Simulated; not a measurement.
# VMg4Ga3, PBE: a self-consistent calculation at fixed positions

Program: an electronic-structure code (development build), plane waves with its own PAW datasets. The cell is a known structure type with other elements put in, then strained and with its atoms displaced. It was generated, and needn't be a real material.

## Input

Lengths are in Å, energies in eV and positions fractional. Keys for the starting density, mixing and convergence are left out.

```yaml
crystal:
  lattice:
    - [4.397574, -0.038508, 0.03854]
    - [-0.038508, 4.254113, 0.090658]
    - [0.072747, 0.171123, 8.170935]
  atoms:
    - { symbol: V, position: [0.011439, 0.984757, 0.997709] }
    - { symbol: Mg, position: [0.987674, 0.47845, 0.325909] }
    - { symbol: Mg, position: [0.481475, 0.995434, 0.322608] }
    - { symbol: Mg, position: [0.950884, 0.526736, 0.663796] }
    - { symbol: Mg, position: [0.501711, 0.972684, 0.67831] }
    - { symbol: Ga, position: [0.998471, 0.958065, 0.505249] }
    - { symbol: Ga, position: [0.510385, 0.512857, 0.143801] }
    - { symbol: Ga, position: [0.50659, 0.493688, 0.841336] }
kpoints:
  mp_grid: { grid: [4, 4, 3], shift: [0.0, 0.5, 0.0] }
magnetization:
  spin_polarized: false
scf:
  occupations: { method: fermi_dirac }
  lower_state_search: "off"
hamiltonian:
  pseudopotentials: { kind: paw }
  xc: pbe
basis:
  ecutwfc: 420
```

## Result

- Free energy: -21952.8926 eV per cell, -2744.1116 eV per atom (its zero depends on the PAW datasets)
- Energy extrapolated to zero smearing: -21952.7900 eV per cell
- Valence electrons: 92
- k-points at the start of the run: 24
- Spin: not polarised

Electrons near each atom are the smooth valence density's integral over a sphere (radii in Å: V 1.40, Mg 1.40, Ga 1.40). The spheres may overlap, only waves up to 11 Å⁻¹ are summed, and the values aren't ionic charges.

| Atom | Electrons |
|---|---|
| V 1 | 11.49 |
| Mg 2 | 9.19 |
| Mg 3 | 9.16 |
| Mg 4 | 9.35 |
| Mg 5 | 9.27 |
| Ga 6 | 12.47 |
| Ga 7 | 12.15 |
| Ga 8 | 12.18 |

Long-wave Fourier components of the smooth valence density, as its integral over the cell times exp(-iG·r), in electrons:

| h k l | d, Å | Re | Im |
|---|---|---|---|
| 0 0 1 | 8.164 | -3.31 | 0.98 |
| 1 0 0 | 4.396 | -0.81 | 2.80 |
| 0 1 0 | 4.251 | -0.82 | 6.13 |
| 0 0 2 | 4.082 | -4.66 | -1.55 |
| 1 0 1 | 3.901 | -15.5 | -2.02 |
| 1 0 -1 | 3.842 | -10.9 | -0.58 |
| 0 1 1 | 3.838 | -13.7 | -2.27 |
| 0 1 -1 | 3.706 | -9.15 | -2.41 |
| 1 -1 0 | 3.084 | 7.94 | -6.59 |
| 1 1 0 | 3.028 | 7.19 | -3.35 |
| 1 0 2 | 3.019 | 27.3 | -1.75 |
| 0 1 2 | 3.009 | 25.4 | 3.02 |
| 1 0 -2 | 2.965 | 22.1 | -1.66 |
| 1 -1 -1 | 2.903 | 19.8 | -0.03 |

This state isn't known to be the ground state.
